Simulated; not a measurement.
# Co2B2Bi, PBE: a self-consistent calculation at fixed positions

Program: an electronic-structure code (development build), plane waves with its own PAW datasets. The cell is a known structure type with other elements put in, at an estimated volume. It was generated, and needn't be a real material.

## Input

Lengths are in Å, energies in eV and positions fractional. Keys for the starting density, mixing and convergence are left out.

```yaml
crystal:
  lattice:
    - [0.0, 3.76984, 0.0]
    - [3.76984, 0.0, 0.0]
    - [1.88492, 1.88492, -5.464113]
  atoms:
    - { symbol: Co, position: [0.75, 0.25, 0.5] }
    - { symbol: Co, position: [0.25, 0.75, 0.5] }
    - { symbol: B, position: [0.375, 0.375, 0.25] }
    - { symbol: B, position: [0.625, 0.625, 0.75] }
    - { symbol: Bi, position: [0.0, 0.0, 0.0] }
kpoints:
  mp_grid: { grid: [5, 5, 4], shift: [0.0, 0.0, 0.0] }
magnetization:
  spin_polarized: false
scf:
  occupations: { method: fermi_dirac }
  lower_state_search: "off"
hamiltonian:
  pseudopotentials: { kind: paw }
  xc: pbe
basis:
  ecutwfc: 420
```

## Result

- Free energy: -22956.7376 eV per cell, -4591.3475 eV per atom (its zero depends on the PAW datasets)
- Energy extrapolated to zero smearing: -22956.6454 eV per cell
- Valence electrons: 55
- k-points at the start of the run: 33
- Spin: not polarised

Electrons near each atom are the smooth valence density's integral over a sphere (radii in Å: Co 1.39, B 1.15, Bi 1.40). The spheres may overlap, only waves up to 11 Å⁻¹ are summed, and the values aren't ionic charges.

| Atom | Electrons |
|---|---|
| Co 1 | 16.55 |
| Co 2 | 16.55 |
| B 3 | 2.40 |
| B 4 | 2.40 |
| Bi 5 | 12.56 |

Long-wave Fourier components of the smooth valence density, as its integral over the cell times exp(-iG·r), in electrons:

| h k l | d, Å | Re | Im |
|---|---|---|---|
| 0 0 1 | 5.464 | -18.8 | 0.00 |
| 0 1 0 | 3.564 | 6.87 | 0.00 |
| 0 1 1 | 3.564 | 6.87 | 0.00 |
| 1 0 0 | 3.564 | 6.87 | 0.00 |
| 1 0 1 | 3.564 | 6.87 | 0.00 |
| 0 0 2 | 2.732 | 28.7 | 0.00 |
| 1 1 1 | 2.666 | -14.6 | 0.00 |
| 1 -1 0 | 2.666 | -14.7 | 0.00 |
| 0 1 2 | 2.620 | 8.13 | 0.00 |
| 0 1 -1 | 2.620 | 8.13 | 0.00 |
| 1 0 2 | 2.620 | 8.13 | 0.00 |
| 1 0 -1 | 2.620 | 8.13 | 0.00 |
| 1 1 0 | 2.396 | 27.8 | 0.00 |
| 1 1 2 | 2.396 | 27.8 | 0.00 |

This state isn't known to be the ground state.
